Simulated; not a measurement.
# Pr2B12, PBE: a self-consistent calculation at fixed positions

Program: an electronic-structure code (development build), plane waves with its own PAW datasets. The cell is strained, with displaced atoms. It was generated, and needn't be a real material.

## Input

Lengths are in Å, energies in eV and positions fractional. Keys for the starting density, mixing and convergence are left out.

```yaml
crystal:
  lattice:
    - [4.11133, -0.060989, -4.095586]
    - [-0.040857, 4.215738, 0.020132]
    - [4.14187, -0.020726, 4.126126]
  atoms:
    - { symbol: Pr, position: [0.00751, 0.991066, 0.016783] }
    - { symbol: Pr, position: [0.491706, 0.985073, 0.494927] }
    - { symbol: B, position: [0.11258, 0.479076, 0.372515] }
    - { symbol: B, position: [0.665201, 0.471212, 0.843104] }
    - { symbol: B, position: [0.331121, 0.458343, 0.160345] }
    - { symbol: B, position: [0.824625, 0.504843, 0.648761] }
    - { symbol: B, position: [0.361562, 0.543661, 0.863269] }
    - { symbol: B, position: [0.864984, 0.531488, 0.323482] }
    - { symbol: B, position: [0.113577, 0.458653, 0.68073] }
    - { symbol: B, position: [0.614134, 0.542063, 0.144816] }
    - { symbol: B, position: [0.958977, 0.163277, 0.471604] }
    - { symbol: B, position: [0.489281, 0.180496, 0.986044] }
    - { symbol: B, position: [0.986514, 0.799509, 0.477583] }
    - { symbol: B, position: [0.509844, 0.816692, 0.980361] }
kpoints:
  mp_grid: { grid: [3, 4, 3], shift: [0.0, 0.5, 0.5] }
magnetization:
  spin_polarized: false
scf:
  occupations: { method: fermi_dirac }
  lower_state_search: "off"
hamiltonian:
  pseudopotentials: { kind: paw }
  xc: pbe
basis:
  ecutwfc: 420
```

## Result

- Free energy: -15741.7443 eV per cell, -1124.4103 eV per atom (its zero depends on the PAW datasets)
- Energy extrapolated to zero smearing: -15741.3543 eV per cell
- Valence electrons: 62
- k-points at the start of the run: 18
- Spin: not polarised

Electrons near each atom are the smooth valence density's integral over a sphere (radii in Å: Pr 1.40, B 1.15). The spheres may overlap, only waves up to 11 Å⁻¹ are summed, and the values aren't ionic charges.

| Atom | Electrons |
|---|---|
| Pr 1 | 10.42 |
| Pr 2 | 10.38 |
| B 3 | 3.88 |
| B 4 | 3.60 |
| B 5 | 3.34 |
| B 6 | 3.60 |
| B 7 | 3.51 |
| B 8 | 3.73 |
| B 9 | 3.18 |
| B 10 | 3.53 |
| B 11 | 3.46 |
| B 12 | 3.48 |
| B 13 | 3.74 |
| B 14 | 3.75 |

Long-wave Fourier components of the smooth valence density, as its integral over the cell times exp(-iG·r), in electrons:

| h k l | d, Å | Re | Im |
|---|---|---|---|
| 0 0 1 | 5.846 | 0.46 | -1.53 |
| 1 0 0 | 5.802 | 0.52 | 0.37 |
| 0 1 0 | 4.215 | 3.54 | 1.35 |
| 1 0 1 | 4.126 | 1.72 | -2.79 |
| 1 0 -1 | 4.111 | 2.74 | 0.55 |
| 1 -1 0 | 3.444 | 0.23 | -0.27 |
| 0 1 -1 | 3.430 | -0.59 | 1.01 |
| 0 1 1 | 3.408 | 0.12 | -1.19 |
| 1 1 0 | 3.377 | -1.21 | -1.39 |
| 1 -1 1 | 2.978 | 12.7 | -2.07 |
| 1 -1 -1 | 2.957 | 12.3 | 1.13 |
| 1 1 -1 | 2.929 | 11.3 | 0.38 |
| 0 0 2 | 2.923 | 12.0 | 0.91 |
| 1 1 1 | 2.920 | 12.8 | 0.80 |

This state isn't known to be the ground state.
